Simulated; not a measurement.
# SnAu2Lu, a composed functional: a self-consistent calculation at fixed positions

Program: an electronic-structure code (development build), plane waves with its own PAW datasets. The cell is a known structure type with other elements put in, then strained and with its atoms displaced. It was generated, and needn't be a real material.

## Input

Lengths are in Å, energies in eV and positions fractional. Keys for the starting density, mixing and convergence are left out.

```yaml
crystal:
  lattice:
    - [-0.035278, 3.399786, 3.393351]
    - [3.374791, -0.000479, 3.358552]
    - [3.385829, 3.376025, -0.011517]
  atoms:
    - { symbol: Sn, position: [0.982484, 0.014939, 0.993465] }
    - { symbol: Au, position: [0.269579, 0.239945, 0.226617] }
    - { symbol: Au, position: [0.750954, 0.750961, 0.771416] }
    - { symbol: Lu, position: [0.467718, 0.515892, 0.494116] }
kpoints:
  mp_grid: { grid: [5, 5, 5], shift: [0.5, 0.5, 0.5] }
magnetization:
  spin_polarized: false
scf:
  occupations: { method: methfessel_paxton, width: 0.0331 }
  lower_state_search: "off"
hamiltonian:
  pseudopotentials: { kind: paw }
  xc: { exchange: r2scan, correlation: pbe }
basis:
  ecutwfc: 500
```

## Result

- Free energy: -47105.3723 eV per cell, -11776.3431 eV per atom (its zero depends on the PAW datasets)
- Energy extrapolated to zero smearing: -47105.3724 eV per cell
- Valence electrons: 77
- k-points at the start of the run: 63
- Spin: not polarised

Electrons near each atom are the smooth valence density's integral over a sphere (radii in Å: Sn 1.40, Au 1.40, Lu 1.40). The spheres may overlap, only waves up to 11 Å⁻¹ are summed, and the values aren't ionic charges.

| Atom | Electrons |
|---|---|
| Sn 1 | 12.29 |
| Au 2 | 18.03 |
| Au 3 | 18.04 |
| Lu 4 | 22.97 |

Long-wave Fourier components of the smooth valence density, as its integral over the cell times exp(-iG·r), in electrons:

| h k l | d, Å | Re | Im |
|---|---|---|---|
| 1 0 0 | 3.950 | -11.0 | -2.78 |
| 0 0 1 | 3.913 | -5.71 | -0.30 |
| 0 1 0 | 3.896 | -8.64 | 1.06 |
| 1 1 1 | 3.895 | -12.8 | -2.08 |
| 0 1 1 | 3.398 | 1.75 | -2.53 |
| 1 0 1 | 3.388 | 0.90 | 7.26 |
| 1 1 0 | 3.381 | 1.32 | 2.98 |
| 1 0 -1 | 2.413 | 39.3 | 1.59 |
| 1 -1 0 | 2.408 | 38.9 | 3.98 |
| 2 1 1 | 2.401 | 38.7 | 4.28 |
| 1 1 2 | 2.391 | 38.7 | 2.79 |
| 0 1 -1 | 2.385 | 39.1 | -2.44 |
| 1 2 1 | 2.381 | 39.2 | 0.33 |
| 1 -1 -1 | 2.060 | -3.67 | -2.87 |

This state isn't known to be the ground state.
